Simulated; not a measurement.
# SHLi2, PBE: a self-consistent calculation at fixed positions

Program: an electronic-structure code (development build), plane waves with its own PAW datasets. The system is an isolated atom, molecule or cluster in a periodic box.

## Input

Lengths are in Å, energies in eV and positions fractional. Keys for the starting density, mixing and convergence are left out.

```yaml
crystal:
  lattice:
    - [13.53303, 0.0, 0.0]
    - [0.0, 13.53303, 0.0]
    - [0.0, 0.0, 13.53303]
  atoms:
    - { symbol: S, position: [0.5, 0.5, 0.5] }
    - { symbol: H, position: [0.5, 0.567874838, 0.427154372] }
    - { symbol: Li, position: [0.386262167, 0.598928957, 0.607829949] }
    - { symbol: Li, position: [0.613737833, 0.391347949, 0.404077353] }
kpoints:
  mp_grid: { grid: [1, 1, 1], shift: [0.0, 0.0, 0.0] }
magnetization:
  spin_polarized: false
scf:
  occupations: { method: gaussian, width: 0.0402 }
  lower_state_search: "off"
hamiltonian:
  pseudopotentials: { kind: paw }
  xc: pbe
total_charge: 1
basis:
  ecutwfc: 420
```

## Result

- Free energy: -1323.9886 eV per cell, -330.9972 eV per atom (its zero depends on the PAW datasets)
- Energy extrapolated to zero smearing: -1323.9886 eV per cell
- Valence electrons: 12
- k-points at the start of the run: 1
- Spin: not polarised

Electrons near each atom are the smooth valence density's integral over a sphere (radii in Å: S 1.32, H 0.66, Li 1.40). The spheres may overlap, only waves up to 11 Å⁻¹ are summed, and the values aren't ionic charges.

| Atom | Electrons |
|---|---|
| S 1 | 5.45 |
| H 2 | 0.75 |
| Li 3 | 2.21 |
| Li 4 | 2.22 |

Long-wave Fourier components of the smooth valence density, as its integral over the cell times exp(-iG·r), in electrons:

| h k l | d, Å | Re | Im |
|---|---|---|---|
| 0 0 1 | 13.533 | -10.7 | -0.27 |
| 0 1 0 | 13.533 | -10.7 | 0.26 |
| 1 0 0 | 13.533 | -10.6 | 0.00 |
| 0 1 1 | 9.569 | 8.24 | 0.02 |
| 0 1 -1 | 9.569 | 11.0 | -0.39 |
| 1 0 1 | 9.569 | 11.1 | 0.23 |
| 1 0 -1 | 9.569 | 7.93 | -0.35 |
| 1 1 0 | 9.569 | 11.1 | -0.23 |
| 1 -1 0 | 9.569 | 7.89 | 0.33 |
| 1 1 1 | 7.813 | -10.2 | 0.00 |
| 1 1 -1 | 7.813 | -9.67 | 0.45 |
| 1 -1 1 | 7.813 | -9.61 | -0.45 |
| 1 -1 -1 | 7.813 | -5.03 | 0.04 |
| 0 0 2 | 6.766 | 7.40 | 0.57 |

This state isn't known to be the ground state.
